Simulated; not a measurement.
# Be5Au, a composed functional: a self-consistent calculation at fixed positions

Program: an electronic-structure code (development build), plane waves with its own PAW datasets. The cell is a known structure type with other elements put in, at an estimated volume, with no exact symmetry. It was generated, and needn't be a real material.

## Input

Lengths are in Å, energies in eV and positions fractional. Keys for the starting density, mixing and convergence are left out.

```yaml
crystal:
  lattice:
    - [0.00935104, 3.07413584, 3.04626904]
    - [2.94517952, 0.01165114, 3.04396893]
    - [2.92532393, 3.05198015, 0.03150673]
  atoms:
    - { symbol: Be, position: [0.604409, 0.66716, 0.607297] }
    - { symbol: Be, position: [0.142468, 0.602846, 0.623068] }
    - { symbol: Be, position: [0.621375, 0.640618, 0.12126] }
    - { symbol: Be, position: [0.632329, 0.111761, 0.636284] }
    - { symbol: Au, position: [0.007331, 0.986453, 0.004403] }
    - { symbol: Be, position: [0.228363, 0.256418, 0.24463] }
kpoints:
  mp_grid: { grid: [5, 5, 5], shift: [0.0, 0.5, 0.0] }
magnetization:
  spin_polarized: false
scf:
  occupations: { method: fermi_dirac }
  lower_state_search: "off"
hamiltonian:
  pseudopotentials: { kind: paw }
  xc: { exchange: r2scan, correlation: pbe }
basis:
  ecutwfc: 500
```

## Result

- Free energy: -13628.5489 eV per cell, -2271.4248 eV per atom (its zero depends on the PAW datasets)
- Energy extrapolated to zero smearing: -13628.5356 eV per cell
- Valence electrons: 29
- k-points at the start of the run: 63
- Spin: not polarised

Electrons near each atom are the smooth valence density's integral over a sphere (radii in Å: Be 1.31, Au 1.40). The spheres may overlap, only waves up to 11 Å⁻¹ are summed, and the values aren't ionic charges.

| Atom | Electrons |
|---|---|
| Be 1 | 2.59 |
| Be 2 | 2.55 |
| Be 3 | 2.57 |
| Be 4 | 2.56 |
| Au 5 | 18.27 |
| Be 6 | 1.98 |

Long-wave Fourier components of the smooth valence density, as its integral over the cell times exp(-iG·r), in electrons:

| h k l | d, Å | Re | Im |
|---|---|---|---|
| 1 1 1 | 3.489 | 11.7 | -0.31 |
| 1 0 0 | 3.474 | 11.8 | -0.27 |
| 0 1 0 | 3.472 | 12.0 | 1.76 |
| 0 0 1 | 3.441 | 11.8 | 0.08 |
| 1 0 1 | 3.057 | 11.4 | -0.96 |
| 1 1 0 | 3.029 | 11.0 | 0.41 |
| 0 1 1 | 2.930 | 10.9 | 0.68 |
| 2 1 1 | 2.164 | 8.15 | -0.26 |
| 0 1 -1 | 2.140 | 7.93 | 0.82 |
| 1 -1 0 | 2.119 | 7.78 | -0.85 |
| 1 2 1 | 2.117 | 7.82 | 0.78 |
| 1 1 2 | 2.112 | 7.82 | -0.12 |
| 1 0 -1 | 2.096 | 7.72 | -0.10 |
| 2 0 1 | 1.840 | 5.89 | -0.84 |

This state isn't known to be the ground state.
